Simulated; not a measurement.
# N4Y4, r2SCAN: a self-consistent calculation at fixed positions

Program: an electronic-structure code (development build), plane waves with its own PAW datasets. The cell is strained, with displaced atoms. It was generated, and needn't be a real material.

## Input

Lengths are in Å, energies in eV and positions fractional. Keys for the starting density, mixing and convergence are left out.

```yaml
crystal:
  lattice:
    - [-4.925626, 0.002738, -0.003725]
    - [0.003725, 0.003515, 4.931822]
    - [2.461938, 4.928493, 2.471288]
  atoms:
    - { symbol: "N", position: [0.996555, 0.009464, 0.994887] }
    - { symbol: "N", position: [0.471128, 0.501906, 0.996303] }
    - { symbol: "N", position: [0.751533, 0.761104, 0.507995] }
    - { symbol: "N", position: [0.256278, 0.243937, 0.506894] }
    - { symbol: "Y", position: [0.757636, 0.256275, 0.507328] }
    - { symbol: "Y", position: [0.256027, 0.733322, 0.503332] }
    - { symbol: "Y", position: [0.003636, 0.522372, 0.991228] }
    - { symbol: "Y", position: [0.483076, 0.02012, 0.976652] }
kpoints:
  mp_grid: { grid: [4, 4, 4], shift: [0.5, 0.0, 0.0] }
magnetization:
  spin_polarized: false
scf:
  occupations: { method: fermi_dirac }
  lower_state_search: "off"
hamiltonian:
  pseudopotentials: { kind: paw }
  xc: r2scan
basis:
  ecutwfc: 500
```

## Result

- Free energy: -16993.5859 eV per cell, -2124.1982 eV per atom (its zero depends on the PAW datasets)
- Energy extrapolated to zero smearing: -16993.5856 eV per cell
- Valence electrons: 64
- k-points at the start of the run: 32
- Spin: not polarised

Electrons near each atom are the smooth valence density's integral over a sphere (radii in Å: N 1.02, Y 1.40). The spheres may overlap, only waves up to 11 Å⁻¹ are summed, and the values aren't ionic charges.

| Atom | Electrons |
|---|---|
| N 1 | 4.86 |
| N 2 | 4.86 |
| N 3 | 4.85 |
| N 4 | 4.88 |
| Y 5 | 8.98 |
| Y 6 | 8.98 |
| Y 7 | 9.02 |
| Y 8 | 9.00 |

Long-wave Fourier components of the smooth valence density, as its integral over the cell times exp(-iG·r), in electrons:

| h k l | d, Å | Re | Im |
|---|---|---|---|
| 0 0 1 | 4.928 | -0.07 | 2.84 |
| 0 1 1 | 4.413 | 0.76 | 0.63 |
| 1 0 0 | 4.408 | 0.06 | -1.67 |
| 0 1 0 | 4.408 | -0.58 | -0.15 |
| 1 0 -1 | 4.404 | 0.32 | -1.05 |
| 1 -1 -1 | 3.488 | -0.06 | -0.86 |
| 1 1 0 | 3.482 | -0.02 | 1.86 |
| 1 -1 -2 | 2.847 | -6.32 | 1.49 |
| 1 -1 0 | 2.847 | -6.16 | -0.11 |
| 1 1 1 | 2.846 | -6.27 | 0.39 |
| 1 1 -1 | 2.842 | -6.11 | 1.99 |
| 0 1 2 | 2.736 | -0.61 | 0.82 |
| 1 0 1 | 2.735 | 0.12 | -1.50 |
| 0 1 -1 | 2.732 | 0.15 | -0.50 |

This state isn't known to be the ground state.
